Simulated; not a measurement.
# Y4F4S4, r2SCAN: a self-consistent calculation at fixed positions

Program: an electronic-structure code (development build), plane waves with its own PAW datasets. The cell is strained, with displaced atoms. It was generated, and needn't be a real material.

## Input

Lengths are in Å, energies in eV and positions fractional. Keys for the starting density, mixing and convergence are left out.

```yaml
crystal:
  lattice:
    - [4.087811, 0.034936, 0.00719]
    - [-2.01365, 3.59322, 0.019744]
    - [0.029584, 0.110888, 16.992185]
  atoms:
    - { symbol: "Y", position: [0.335956, 0.66002, 0.250201] }
    - { symbol: "Y", position: [0.671238, 0.327453, 0.747609] }
    - { symbol: F, position: [0.325068, 0.656843, 0.750155] }
    - { symbol: F, position: [0.664961, 0.333152, 0.248698] }
    - { symbol: S, position: [0.338265, 0.678858, 0.086527] }
    - { symbol: S, position: [0.667983, 0.32591, 0.582676] }
    - { symbol: S, position: [0.320245, 0.657711, 0.414385] }
    - { symbol: S, position: [0.660993, 0.335479, 0.914181] }
    - { symbol: F, position: [0.97886, 0.979667, 0.251564] }
    - { symbol: F, position: [0.994305, 0.007776, 0.747272] }
    - { symbol: "Y", position: [0.996848, 0.008322, 0.996289] }
    - { symbol: "Y", position: [0.007539, 0.004973, 0.496388] }
kpoints:
  mp_grid: { grid: [5, 5, 1], shift: [0.5, 0.5, 0.5] }
magnetization:
  spin_polarized: false
scf:
  occupations: { method: fermi_dirac }
  lower_state_search: "off"
hamiltonian:
  pseudopotentials: { kind: paw }
  xc: r2scan
basis:
  ecutwfc: 500
```

## Result

- Free energy: -22329.0528 eV per cell, -1860.7544 eV per atom (its zero depends on the PAW datasets)
- Energy extrapolated to zero smearing: -22329.0528 eV per cell
- Valence electrons: 96
- k-points at the start of the run: 13
- Spin: not polarised

Electrons near each atom are the smooth valence density's integral over a sphere (radii in Å: Y 1.40, F 0.96, S 1.32). The spheres may overlap, only waves up to 11 Å⁻¹ are summed, and the values aren't ionic charges.

| Atom | Electrons |
|---|---|
| Y 1 | 8.65 |
| Y 2 | 8.64 |
| F 3 | 6.76 |
| F 4 | 6.76 |
| S 5 | 5.40 |
| S 6 | 5.42 |
| S 7 | 5.45 |
| S 8 | 5.44 |
| F 9 | 6.76 |
| F 10 | 6.76 |
| Y 11 | 8.71 |
| Y 12 | 8.73 |

Long-wave Fourier components of the smooth valence density, as its integral over the cell times exp(-iG·r), in electrons:

| h k l | d, Å | Re | Im |
|---|---|---|---|
| 0 0 1 | 16.991 | -0.37 | -0.12 |
| 0 0 2 | 8.495 | -16.7 | 0.46 |
| 0 0 3 | 5.664 | 0.37 | 0.04 |
| 0 0 4 | 4.248 | 44.3 | 1.91 |
| 0 1 0 | 3.610 | 4.91 | -0.53 |
| 1 0 0 | 3.583 | 5.45 | 0.67 |
| 0 1 1 | 3.541 | 7.63 | 0.39 |
| 1 -1 0 | 3.531 | 4.96 | 1.16 |
| 0 1 -1 | 3.522 | -7.42 | 0.01 |
| 1 0 1 | 3.513 | -6.06 | 0.98 |
| 1 0 -1 | 3.499 | 4.96 | -0.08 |
| 1 -1 -1 | 3.460 | -5.20 | 0.91 |
| 1 -1 1 | 3.455 | 5.36 | -0.15 |
| 0 0 5 | 3.398 | -1.21 | 0.31 |

This state isn't known to be the ground state.
